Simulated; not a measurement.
# As4Co2Ru2, a composed functional: a self-consistent calculation at fixed positions

Program: an electronic-structure code (development build), plane waves with its own PAW datasets. The cell is a known structure type with other elements put in, at an estimated volume. It was generated, and needn't be a real material.

## Input

Lengths are in Å, energies in eV and positions fractional. Keys for the starting density, mixing and convergence are left out.

```yaml
crystal:
  lattice:
    - [3.750103, 0.0, 0.0]
    - [0.0, 3.750103, 0.0]
    - [0.0, 0.0, 8.660784]
  atoms:
    - { symbol: As, position: [0.75, 0.25, 0.0] }
    - { symbol: As, position: [0.25, 0.75, 0.0] }
    - { symbol: As, position: [0.25, 0.25, 0.6495] }
    - { symbol: As, position: [0.75, 0.75, 0.3505] }
    - { symbol: Co, position: [0.75, 0.25, 0.5] }
    - { symbol: Co, position: [0.25, 0.75, 0.5] }
    - { symbol: Ru, position: [0.25, 0.25, 0.2471] }
    - { symbol: Ru, position: [0.75, 0.75, 0.7529] }
kpoints:
  mp_grid: { grid: [3, 3, 1], shift: [0, 0, 0] }
magnetization:
  spin_polarized: false
scf:
  occupations: { method: fermi_dirac, width: 0.0334 }
hamiltonian:
  pseudopotentials: { kind: paw }
  xc: { preset: r2scan0, exx: 0.385 }
basis:
  ecutwfc: 500
```

## Result

The hybrid ran on the mesh above. Its free energy and density were then corrected to a 5×5×2 mesh, by adding the change that an r2SCAN run showed between the two meshes.

- Free energy: -41478.8300 eV per cell, -5184.8537 eV per atom (its zero depends on the PAW datasets)
- Valence electrons: 126
- k-points at the start of the run: 3
- Spin: not polarised

Electrons near each atom are the smooth valence density's integral over a sphere (radii in Å: As 1.40, Co 1.39, Ru 1.40). The spheres may overlap, only waves up to 11 Å⁻¹ are summed, and the values aren't ionic charges.

| Atom | Electrons |
|---|---|
| As 1 | 14.03 |
| As 2 | 14.03 |
| As 3 | 14.42 |
| As 4 | 14.42 |
| Co 5 | 17.44 |
| Co 6 | 17.44 |
| Ru 7 | 14.95 |
| Ru 8 | 14.95 |

Long-wave Fourier components of the smooth valence density, as its integral over the cell times exp(-iG·r), in electrons:

| h k l | d, Å | Re | Im |
|---|---|---|---|
| 0 0 1 | 8.661 | -20.6 | 0.00 |
| 0 0 2 | 4.330 | 21.3 | 0.00 |
| 0 1 1 | 3.441 | -4.17 | 0.00 |
| 0 1 -1 | 3.441 | 4.17 | 0.00 |
| 1 0 1 | 3.441 | -4.17 | 0.00 |
| 1 0 -1 | 3.441 | 4.17 | 0.00 |
| 0 0 3 | 2.887 | 11.9 | 0.00 |
| 0 1 2 | 2.835 | -19.0 | 0.00 |
| 0 1 -2 | 2.835 | 19.0 | 0.00 |
| 1 0 2 | 2.835 | -19.0 | 0.00 |
| 1 0 -2 | 2.835 | 19.0 | 0.00 |
| 1 1 0 | 2.652 | 6.74 | 0.00 |
| 1 -1 0 | 2.652 | -6.74 | 0.00 |
| 1 1 1 | 2.535 | 4.80 | 0.00 |

This state isn't known to be the ground state.
